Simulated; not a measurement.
# Zn2Pd2, HSE06 with spin-orbit coupling: a self-consistent calculation at fixed positions

Program: an electronic-structure code (development build), plane waves with its own PAW datasets. The cell is strained, with displaced atoms. It was generated, and needn't be a real material.

## Input

Lengths are in Å, energies in eV and positions fractional. Keys for the starting density, mixing and convergence are left out.

```yaml
crystal:
  lattice:
    - [3.971116, 0.078517, -0.154436]
    - [0.078517, 4.224276, -0.092132]
    - [-0.126035, -0.075188, 3.240246]
  atoms:
    - { symbol: Zn, position: [0.996818, 0.484396, 0.509622] }
    - { symbol: Zn, position: [0.514647, 0.98053, 0.4714] }
    - { symbol: Pd, position: [0.007204, 0.004216, 0.981801] }
    - { symbol: Pd, position: [0.508795, 0.513306, 0.010716] }
kpoints:
  mp_grid: { grid: [3, 3, 3], shift: [0, 0, 0] }
magnetization:
  noncollinear: true
  spin_orbit: true
scf:
  occupations: { method: fermi_dirac }
hamiltonian:
  pseudopotentials: { kind: paw_fr }
  xc: hse06
basis:
  ecutwfc: 420
```

## Result

The hybrid ran on the mesh above. Its free energy and density were then corrected to a 5×4×6 mesh, by adding the change that a PBE run showed between the two meshes.

- Free energy: -20587.8200 eV per cell, -5146.9550 eV per atom (its zero depends on the PAW datasets)
- Valence electrons: 60
- k-points at the start of the run: 14
- Spin: spinor wavefunctions, with every site's spin moment under 0.01 μB

Electrons near each atom are the smooth valence density's integral over a sphere (radii in Å: Zn 1.40, Pd 1.40). The spheres may overlap, only waves up to 11 Å⁻¹ are summed, and the values aren't ionic charges.

| Atom | Electrons |
|---|---|
| Zn 1 | 11.57 |
| Zn 2 | 11.60 |
| Pd 3 | 17.56 |
| Pd 4 | 17.55 |

Long-wave Fourier components of the smooth valence density, as its integral over the cell times exp(-iG·r), in electrons:

| h k l | d, Å | Re | Im |
|---|---|---|---|
| 0 1 0 | 4.219 | 0.02 | 1.06 |
| 1 0 0 | 3.960 | 0.05 | 1.22 |
| 0 0 1 | 3.231 | 7.21 | -0.47 |
| 1 1 0 | 2.940 | 6.20 | -3.68 |
| 1 -1 0 | 2.837 | 6.11 | 2.51 |
| 0 1 -1 | 2.620 | -0.19 | 0.39 |
| 1 0 -1 | 2.603 | -0.39 | -4.48 |
| 0 1 1 | 2.514 | 0.42 | 0.39 |
| 1 0 1 | 2.415 | 0.03 | 2.77 |
| 1 1 -1 | 2.275 | 31.4 | -2.06 |
| 1 -1 -1 | 2.160 | 29.5 | -3.04 |
| 0 2 0 | 2.110 | 28.9 | 1.17 |
| 1 -1 1 | 2.105 | 29.1 | -0.70 |
| 1 1 1 | 2.087 | 28.6 | 0.49 |

This state isn't known to be the ground state.
